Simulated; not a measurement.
# Hg4F8P, PBE: a self-consistent calculation at fixed positions

Program: an electronic-structure code (development build), plane waves with its own PAW datasets. The cell is a crystal's, with a point defect. It was generated, and needn't be a real material.

## Input

Lengths are in Å, energies in eV and positions fractional. Keys for the starting density, mixing and convergence are left out.

```yaml
crystal:
  lattice:
    - [-2.811236, 2.658432, 5.69804]
    - [2.794939, -2.778499, 5.749924]
    - [2.854869, 2.770246, -0.034091]
  atoms:
    - { symbol: Hg, position: [0.964708, 0.998708, 0.996881] }
    - { symbol: Hg, position: [0.010872, 0.505639, 0.483115] }
    - { symbol: Hg, position: [0.505873, 0.015234, 0.48057] }
    - { symbol: Hg, position: [0.503075, 0.506167, 0.942381] }
    - { symbol: F, position: [0.115859, 0.115303, 0.488534] }
    - { symbol: F, position: [0.119094, 0.604152, 0.982809] }
    - { symbol: F, position: [0.638991, 0.108391, 0.987329] }
    - { symbol: F, position: [0.622668, 0.616561, 0.5349] }
    - { symbol: F, position: [0.372923, 0.37054, 0.530839] }
    - { symbol: F, position: [0.380545, 0.874791, 0.035578] }
    - { symbol: F, position: [0.867726, 0.331211, 0.02231] }
    - { symbol: F, position: [0.865765, 0.874755, 0.515674] }
    - { symbol: P, position: [0.780557, 0.777454, 0.986998] }
kpoints:
  mp_grid: { grid: [3, 3, 5], shift: [0.0, 0.5, 0.0] }
magnetization:
  spin_polarized: false
scf:
  occupations: { method: fermi_dirac }
  lower_state_search: "off"
hamiltonian:
  pseudopotentials: { kind: paw }
  xc: pbe
basis:
  ecutwfc: 420
```

## Result

- Free energy: -62464.6315 eV per cell, -4804.9717 eV per atom (its zero depends on the PAW datasets)
- Energy extrapolated to zero smearing: -62464.5814 eV per cell
- Valence electrons: 141
- k-points at the start of the run: 23
- Spin: not polarised

Electrons near each atom are the smooth valence density's integral over a sphere (radii in Å: Hg 1.40, F 0.96, P 1.39). The spheres may overlap, only waves up to 11 Å⁻¹ are summed, and the values aren't ionic charges.

| Atom | Electrons |
|---|---|
| Hg 1 | 18.69 |
| Hg 2 | 18.43 |
| Hg 3 | 18.42 |
| Hg 4 | 18.42 |
| F 5 | 6.62 |
| F 6 | 6.67 |
| F 7 | 6.73 |
| F 8 | 6.67 |
| F 9 | 6.67 |
| F 10 | 6.63 |
| F 11 | 6.67 |
| F 12 | 6.71 |
| P 13 | 4.40 |

Long-wave Fourier components of the smooth valence density, as its integral over the cell times exp(-iG·r), in electrons:

| h k l | d, Å | Re | Im |
|---|---|---|---|
| 0 1 0 | 6.489 | 2.09 | 2.24 |
| 1 0 0 | 6.409 | 0.51 | 8.76 |
| 1 1 0 | 5.723 | -2.38 | 8.30 |
| 0 0 1 | 3.976 | 1.82 | 3.93 |
| 1 -1 0 | 3.903 | 2.56 | 6.24 |
| 1 2 0 | 3.446 | -1.73 | 0.05 |
| 1 0 -1 | 3.432 | 2.38 | 11.8 |
| 0 1 1 | 3.414 | 1.12 | -4.45 |
| 2 1 0 | 3.410 | -1.92 | 7.66 |
| 0 1 -1 | 3.367 | 3.14 | 9.39 |
| 1 0 1 | 3.327 | -0.25 | 0.83 |
| 1 1 -1 | 3.292 | 53.5 | -7.22 |
| 0 2 0 | 3.245 | 51.5 | -3.96 |
| 1 1 1 | 3.239 | 46.3 | 7.63 |

This state isn't known to be the ground state.
